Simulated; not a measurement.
# Pt2ZnI, r2SCAN with spin-orbit coupling: a self-consistent calculation at fixed positions

Program: an electronic-structure code (development build), plane waves with its own PAW datasets. The cell is a known structure type with other elements put in, at an estimated volume. It was generated, and needn't be a real material.

## Input

Lengths are in Å, energies in eV and positions fractional. Keys for the starting density, mixing and convergence are left out.

```yaml
crystal:
  lattice:
    - [3.101612, 0.0, 0.0]
    - [0.0, 3.101612, 0.0]
    - [0.0, 0.0, 7.743334]
  atoms:
    - { symbol: Pt, position: [0.5, 0.5, 0.23] }
    - { symbol: Pt, position: [0.5, 0.5, 0.77] }
    - { symbol: Zn, position: [0.0, 0.0, 0.0] }
    - { symbol: I, position: [0.0, 0.0, 0.5] }
kpoints:
  mp_grid: { grid: [6, 6, 3], shift: [0.0, 0.0, 0.5] }
magnetization:
  noncollinear: true
  spin_orbit: true
scf:
  occupations: { method: fermi_dirac }
hamiltonian:
  pseudopotentials: { kind: paw_fr }
  xc: r2scan
basis:
  ecutwfc: 500
```

## Result

- Free energy: -35861.6730 eV per cell, -8965.4183 eV per atom (its zero depends on the PAW datasets)
- Energy extrapolated to zero smearing: -35861.6455 eV per cell
- Valence electrons: 65
- k-points at the start of the run: 20
- Spin: spinor wavefunctions, with every site's spin moment under 0.01 μB

Electrons near each atom are the smooth valence density's integral over a sphere (radii in Å: Pt 1.40, Zn 1.40, I 1.40). The spheres may overlap, only waves up to 11 Å⁻¹ are summed, and the values aren't ionic charges.

| Atom | Electrons |
|---|---|
| Pt 1 | 16.78 |
| Pt 2 | 16.78 |
| Zn 3 | 11.16 |
| I 4 | 15.09 |

Long-wave Fourier components of the smooth valence density, as its integral over the cell times exp(-iG·r), in electrons:

| h k l | d, Å | Re | Im |
|---|---|---|---|
| 0 0 1 | 7.743 | -0.03 | 0.00 |
| 0 0 2 | 3.872 | -3.93 | 0.00 |
| 0 1 0 | 3.102 | -3.54 | 0.00 |
| 1 0 0 | 3.102 | -3.54 | 0.00 |
| 0 1 1 | 2.879 | -4.11 | 0.00 |
| 0 1 -1 | 2.879 | -4.11 | 0.00 |
| 1 0 1 | 2.879 | -4.11 | 0.00 |
| 1 0 -1 | 2.879 | -4.11 | 0.00 |
| 0 0 3 | 2.581 | -7.98 | 0.00 |
| 0 1 2 | 2.421 | 32.1 | 0.00 |
| 0 1 -2 | 2.421 | 32.1 | 0.00 |
| 1 0 2 | 2.421 | 32.1 | 0.00 |
| 1 0 -2 | 2.421 | 32.1 | 0.00 |
| 1 1 0 | 2.193 | 29.1 | 0.00 |

This state isn't known to be the ground state.
